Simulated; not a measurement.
# P2CaZn2, PBE +U: a self-consistent calculation at fixed positions

Program: an electronic-structure code (development build), plane waves with its own PAW datasets. The cell is a known structure type with other elements put in, at an estimated volume. It was generated, and needn't be a real material.

## Input

Lengths are in Å, energies in eV and positions fractional. Keys for the starting density, mixing and convergence are left out.

```yaml
crystal:
  lattice:
    - [4.130188, 0.0, 0.0]
    - [-2.065094, 3.57685, 0.0]
    - [0.0, 0.0, 6.956419]
  atoms:
    - { symbol: P, position: [0.3333, 0.6667, 0.2583] }
    - { symbol: P, position: [0.6667, 0.3333, 0.7417] }
    - { symbol: Ca, position: [0.0, 0.0, 0.0] }
    - { symbol: Zn, position: [0.3333, 0.6667, 0.6303] }
    - { symbol: Zn, position: [0.6667, 0.3333, 0.3697] }
kpoints:
  mp_grid: { grid: [5, 5, 3], shift: [0.0, 0.0, 0.5] }
magnetization:
  spin_polarized: false
scf:
  occupations: { method: cold, width: 0.0657 }
  lower_state_search: "off"
hamiltonian:
  pseudopotentials: { kind: paw }
  xc: pbe
  hubbard:
    projectors: all-electron-ortho-atomic
    sites: [{ species: P, l: p, u_eff: 1.96 }]
basis:
  ecutwfc: 420
```

## Result

- Free energy: -9967.9365 eV per cell, -1993.5873 eV per atom (its zero depends on the PAW datasets)
- Energy extrapolated to zero smearing: -9967.9365 eV per cell
- Valence electrons: 44
- k-points at the start of the run: 24
- Spin: not polarised

Electrons near each atom are the smooth valence density's integral over a sphere (radii in Å: P 1.39, Ca 1.40, Zn 1.40). The spheres may overlap, only waves up to 11 Å⁻¹ are summed, and the values aren't ionic charges.

| Atom | Electrons |
|---|---|
| P 1 | 4.65 |
| P 2 | 4.65 |
| Ca 3 | 8.43 |
| Zn 4 | 11.19 |
| Zn 5 | 11.19 |

Eigenvalues of the Hubbard occupation matrices (for one spin):

- P 1 3p: 0.81 0.81 0.82
- P 2 3p: 0.81 0.81 0.82

Long-wave Fourier components of the smooth valence density, as its integral over the cell times exp(-iG·r), in electrons:

| h k l | d, Å | Re | Im |
|---|---|---|---|
| 0 0 1 | 6.956 | -6.88 | 0.00 |
| 0 1 0 | 3.577 | -5.33 | 0.00 |
| 1 0 0 | 3.577 | -5.33 | 0.00 |
| 1 -1 0 | 3.577 | -5.34 | 0.00 |
| 0 0 2 | 3.478 | 0.17 | 0.00 |
| 0 1 1 | 3.181 | 4.50 | 0.00 |
| 0 1 -1 | 3.181 | 19.2 | 0.00 |
| 1 0 1 | 3.181 | 19.2 | 0.00 |
| 1 0 -1 | 3.181 | 4.50 | 0.00 |
| 1 -1 1 | 3.181 | 4.52 | 0.00 |
| 1 -1 -1 | 3.181 | 19.2 | 0.00 |
| 0 1 2 | 2.494 | 19.1 | 0.00 |
| 0 1 -2 | 2.494 | -6.54 | 0.00 |
| 1 0 2 | 2.494 | -6.54 | 0.00 |

This state isn't known to be the ground state.
